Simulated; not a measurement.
# Sn2Ni2Rh4TmGe2, a composed functional: a self-consistent calculation at fixed positions

Program: an electronic-structure code (development build), plane waves with its own PAW datasets. The cell is a stack of two films. It was generated, and needn't be a real material.

## Input

Lengths are in Å, energies in eV and positions fractional. Keys for the starting density, mixing and convergence are left out.

```yaml
crystal:
  lattice:
    - [4.143963, 0.008946, -0.023913]
    - [-0.010145, -4.802457, -0.008655]
    - [-0.053861, 0.017191, 9.367235]
  atoms:
    - { symbol: Sn, position: [0.742476, 0.832646, 0.368113] }
    - { symbol: Sn, position: [0.727095, 0.340907, 0.08557] }
    - { symbol: Ni, position: [0.728371, 0.335473, 0.359207] }
    - { symbol: Ni, position: [0.763927, 0.84454, 0.069894] }
    - { symbol: Rh, position: [0.242235, 0.575896, 0.221019] }
    - { symbol: Rh, position: [0.250833, 0.090541, 0.225295] }
    - { symbol: Tm, position: [0.522376, 0.534837, 0.678909] }
    - { symbol: Rh, position: [0.988915, 0.549873, 0.919433] }
    - { symbol: Rh, position: [0.512598, 0.054889, 0.917868] }
    - { symbol: Ge, position: [0.997615, 0.056396, 0.7806] }
    - { symbol: Ge, position: [0.01102, 0.038543, 0.559023] }
kpoints:
  mp_grid: { grid: [4, 4, 2], shift: [0.5, 0.0, 0.0] }
magnetization:
  spin_polarized: false
scf:
  occupations: { method: fermi_dirac, width: 0.0107 }
  lower_state_search: "off"
hamiltonian:
  pseudopotentials: { kind: paw }
  xc: { exchange: { slater: 0.71, rpbe: 0.29 }, correlation: pbe }
basis:
  ecutwfc: 420
```

## Result

- Free energy: -69557.2894 eV per cell, -6323.3899 eV per atom (its zero depends on the PAW datasets)
- Energy extrapolated to zero smearing: -69557.2835 eV per cell
- Valence electrons: 183
- k-points at the start of the run: 16
- Spin: not polarised

Electrons near each atom are the smooth valence density's integral over a sphere (radii in Å: Sn 1.40, Ni 1.38, Rh 1.40, Tm 1.40, Ge 1.40). The spheres may overlap, only waves up to 11 Å⁻¹ are summed, and the values aren't ionic charges.

| Atom | Electrons |
|---|---|
| Sn 1 | 12.69 |
| Sn 2 | 13.36 |
| Ni 3 | 17.92 |
| Ni 4 | 18.73 |
| Rh 5 | 16.57 |
| Rh 6 | 16.56 |
| Tm 7 | 20.79 |
| Rh 8 | 16.67 |
| Rh 9 | 16.86 |
| Ge 10 | 13.50 |
| Ge 11 | 13.40 |

Long-wave Fourier components of the smooth valence density, as its integral over the cell times exp(-iG·r), in electrons:

| h k l | d, Å | Re | Im |
|---|---|---|---|
| 0 0 1 | 9.367 | 21.4 | -15.6 |
| 0 1 0 | 4.802 | 3.20 | -4.54 |
| 0 0 2 | 4.683 | -14.6 | 0.82 |
| 0 1 -1 | 4.280 | 5.79 | 5.93 |
| 0 1 1 | 4.267 | 1.22 | 6.55 |
| 1 0 0 | 4.144 | 2.22 | 28.5 |
| 1 0 -1 | 3.806 | -0.67 | 2.70 |
| 1 0 1 | 3.773 | 3.21 | 3.12 |
| 0 1 -2 | 3.359 | 2.87 | 0.36 |
| 0 1 2 | 3.347 | 22.3 | 11.3 |
| 1 -1 0 | 3.144 | 16.4 | -3.32 |
| 1 1 0 | 3.131 | 13.7 | -0.34 |
| 0 0 3 | 3.122 | 18.2 | 4.71 |
| 1 0 -2 | 3.121 | 19.9 | 21.9 |

This state isn't known to be the ground state.
